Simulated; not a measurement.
# Ba9In6Br6O15, a composed functional: a self-consistent calculation at fixed positions

Program: an electronic-structure code (development build), plane waves with its own PAW datasets. The cell is a slab in vacuum. It was generated, and needn't be a real material.

## Input

Lengths are in Å, energies in eV and positions fractional. Keys for the starting density, mixing and convergence are left out.

```yaml
crystal:
  lattice:
    - [4.183767, 0.0, 0.0]
    - [1.803716, 12.86553, 0.0]
    - [0.0, 0.0, 19.757771]
  atoms:
    - { symbol: Ba, position: [0.449556, 0.054103, 0.167811] }
    - { symbol: Ba, position: [0.463785, 0.099288, 0.386374] }
    - { symbol: Ba, position: [0.493622, 0.169256, 0.592843] }
    - { symbol: Ba, position: [0.335731, 0.347217, 0.130333] }
    - { symbol: Ba, position: [0.289162, 0.404732, 0.348349] }
    - { symbol: Ba, position: [0.363353, 0.453454, 0.564242] }
    - { symbol: Ba, position: [0.628105, 0.737758, 0.198782] }
    - { symbol: Ba, position: [0.589071, 0.809297, 0.410198] }
    - { symbol: Ba, position: [0.611998, 0.890572, 0.625918] }
    - { symbol: In, position: [0.116092, 0.869744, 0.08254] }
    - { symbol: In, position: [0.03847, 0.934783, 0.294492] }
    - { symbol: In, position: [0.025228, 0.98817, 0.508139] }
    - { symbol: In, position: [0.932464, 0.164388, 0.043659] }
    - { symbol: In, position: [0.902829, 0.235807, 0.258581] }
    - { symbol: In, position: [0.9132, 0.287264, 0.468485] }
    - { symbol: Br, position: [0.243577, 0.623341, 0.099082] }
    - { symbol: Br, position: [0.214415, 0.670501, 0.32046] }
    - { symbol: Br, position: [0.097648, 0.738985, 0.536142] }
    - { symbol: Br, position: [0.745056, 0.59063, 0.640726] }
    - { symbol: Br, position: [0.825161, 0.468723, 0.235936] }
    - { symbol: Br, position: [0.745753, 0.531522, 0.439671] }
    - { symbol: O, position: [0.105459, 0.869131, 0.176478] }
    - { symbol: O, position: [0.10692, 0.931706, 0.41219] }
    - { symbol: O, position: [0.038329, 0.987851, 0.613908] }
    - { symbol: O, position: [0.589899, 0.823126, 0.069112] }
    - { symbol: O, position: [0.586584, 0.900632, 0.29548] }
    - { symbol: O, position: [0.55333, 0.946373, 0.499653] }
    - { symbol: O, position: [0.903112, 0.226179, 0.147186] }
    - { symbol: O, position: [0.879423, 0.27903, 0.364462] }
    - { symbol: O, position: [0.872724, 0.333126, 0.583031] }
    - { symbol: O, position: [0.365446, 0.174873, 0.026228] }
    - { symbol: O, position: [0.421608, 0.253838, 0.258516] }
    - { symbol: O, position: [0.4121, 0.30705, 0.467323] }
    - { symbol: O, position: [0.006803, 0.011956, 0.05559] }
    - { symbol: O, position: [0.971783, 0.078975, 0.272139] }
    - { symbol: O, position: [0.982838, 0.139484, 0.486889] }
kpoints:
  mp_grid: { grid: [4, 2, 1], shift: [0.0, 0.0, 0.0] }
magnetization:
  spin_polarized: false
scf:
  occupations: { method: fermi_dirac }
  lower_state_search: "off"
hamiltonian:
  pseudopotentials: { kind: paw }
  xc: { exchange: { rpbe: 0.4, b88: 0.6 }, correlation: lyp }
basis:
  ecutwfc: 420
```

## Result

- Free energy: -112648.1725 eV per cell, -3129.1159 eV per atom (its zero depends on the PAW datasets)
- Energy extrapolated to zero smearing: -112648.1412 eV per cell
- Valence electrons: 300
- k-points at the start of the run: 6
- Spin: not polarised

Electrons near each atom are the smooth valence density's integral over a sphere (radii in Å: Ba 1.40, In 1.40, Br 1.40, O 0.95). The spheres may overlap, only waves up to 11 Å⁻¹ are summed, and the values aren't ionic charges.

| Atom | Electrons |
|---|---|
| Ba 1 | 7.34 |
| Ba 2 | 7.36 |
| Ba 3 | 7.33 |
| Ba 4 | 7.38 |
| Ba 5 | 7.48 |
| Ba 6 | 7.44 |
| Ba 7 | 7.41 |
| Ba 8 | 7.50 |
| Ba 9 | 7.47 |
| In 10 | 12.12 |
| In 11 | 11.80 |
| In 12 | 11.94 |
| In 13 | 11.88 |
| In 14 | 11.80 |
| In 15 | 11.93 |
| Br 16 | 6.10 |
| Br 17 | 6.18 |
| Br 18 | 6.14 |
| Br 19 | 6.12 |
| Br 20 | 6.19 |
| Br 21 | 6.17 |
| O 22 | 5.74 |
| O 23 | 5.71 |
| O 24 | 5.68 |
| O 25 | 5.57 |
| O 26 | 5.69 |
| O 27 | 5.70 |
| O 28 | 5.67 |
| O 29 | 5.72 |
| O 30 | 5.57 |
| O 31 | 5.63 |
| O 32 | 5.71 |
| O 33 | 5.71 |
| O 34 | 5.74 |
| O 35 | 5.78 |
| O 36 | 5.79 |

Long-wave Fourier components of the smooth valence density, as its integral over the cell times exp(-iG·r), in electrons:

| h k l | d, Å | Re | Im |
|---|---|---|---|
| 0 0 1 | 19.758 | -66.9 | -113 |
| 0 1 0 | 12.866 | 59.0 | -30.8 |
| 0 1 1 | 10.781 | -12.6 | -11.9 |
| 0 1 -1 | 10.781 | 15.5 | 34.8 |
| 0 0 2 | 9.879 | 33.2 | -44.2 |
| 0 1 2 | 7.835 | 22.3 | -23.3 |
| 0 1 -2 | 7.835 | 7.65 | -0.09 |
| 0 0 3 | 6.586 | -6.65 | -1.72 |
| 0 2 0 | 6.433 | -12.2 | 26.5 |
| 0 2 1 | 6.117 | -2.43 | -2.29 |
| 0 2 -1 | 6.117 | -30.9 | -41.2 |
| 0 1 3 | 5.862 | 11.8 | -1.40 |
| 0 1 -3 | 5.862 | -1.85 | 10.6 |
| 0 2 2 | 5.391 | -0.49 | -0.12 |

This state isn't known to be the ground state.
